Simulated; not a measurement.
# Cd3As6I2, PBE: a self-consistent calculation at fixed positions

Program: an electronic-structure code (development build), plane waves with its own PAW datasets. The cell is a crystal's, with a point defect. It was generated, and needn't be a real material.

## Input

Lengths are in Å, energies in eV and positions fractional. Keys for the starting density, mixing and convergence are left out.

```yaml
crystal:
  lattice:
    - [4.256344, 4.755572, 0.128904]
    - [4.157103, -4.668309, -0.194869]
    - [1.52678, -0.248535, -7.843795]
  atoms:
    - { symbol: Cd, position: [0.901603, 0.612399, 0.782032] }
    - { symbol: Cd, position: [0.615241, 0.897054, 0.288795] }
    - { symbol: Cd, position: [0.108513, 0.388947, 0.203088] }
    - { symbol: As, position: [0.169534, 0.072998, 0.031099] }
    - { symbol: As, position: [0.924455, 0.828421, 0.469044] }
    - { symbol: As, position: [0.826772, 0.924258, 0.964168] }
    - { symbol: As, position: [0.079805, 0.172442, 0.533778] }
    - { symbol: As, position: [0.791835, 0.213324, 0.748345] }
    - { symbol: As, position: [0.212148, 0.789934, 0.250003] }
    - { symbol: I, position: [0.372197, 0.628657, 0.743761] }
    - { symbol: I, position: [0.629639, 0.379467, 0.248334] }
kpoints:
  mp_grid: { grid: [3, 3, 3], shift: [0.0, 0.0, 0.0] }
magnetization:
  spin_polarized: false
scf:
  occupations: { method: fermi_dirac }
  lower_state_search: "off"
hamiltonian:
  pseudopotentials: { kind: paw }
  xc: pbe
basis:
  ecutwfc: 420
```

## Result

- Free energy: -68926.2550 eV per cell, -6266.0232 eV per atom (its zero depends on the PAW datasets)
- Energy extrapolated to zero smearing: -68926.1696 eV per cell
- Valence electrons: 184
- k-points at the start of the run: 14
- Spin: not polarised

Electrons near each atom are the smooth valence density's integral over a sphere (radii in Å: Cd 1.40, As 1.40, I 1.40). The spheres may overlap, only waves up to 11 Å⁻¹ are summed, and the values aren't ionic charges.

| Atom | Electrons |
|---|---|
| Cd 1 | 18.78 |
| Cd 2 | 18.74 |
| Cd 3 | 18.74 |
| As 4 | 14.10 |
| As 5 | 14.14 |
| As 6 | 14.16 |
| As 7 | 13.93 |
| As 8 | 14.08 |
| As 9 | 14.20 |
| I 10 | 15.06 |
| I 11 | 15.09 |

Long-wave Fourier components of the smooth valence density, as its integral over the cell times exp(-iG·r), in electrons:

| h k l | d, Å | Re | Im |
|---|---|---|---|
| 0 0 1 | 7.818 | 4.01 | -16.9 |
| 1 0 0 | 6.306 | 37.7 | 10.8 |
| 0 1 0 | 6.098 | 8.88 | 11.5 |
| 0 1 1 | 5.331 | -3.05 | -16.7 |
| 1 0 1 | 5.188 | -16.2 | 10.6 |
| 1 -1 0 | 4.703 | 8.03 | 16.4 |
| 1 0 -1 | 4.669 | 15.3 | -16.5 |
| 0 1 -1 | 4.414 | 4.67 | 8.71 |
| 1 -1 -1 | 4.157 | -4.17 | -4.89 |
| 1 1 0 | 4.121 | 2.18 | 1.09 |
| 1 1 1 | 3.990 | -4.82 | 14.4 |
| 1 -1 1 | 3.914 | 2.48 | -0.57 |
| 0 0 2 | 3.909 | -46.2 | 3.52 |
| 0 1 2 | 3.622 | 23.5 | -0.47 |

This state isn't known to be the ground state.
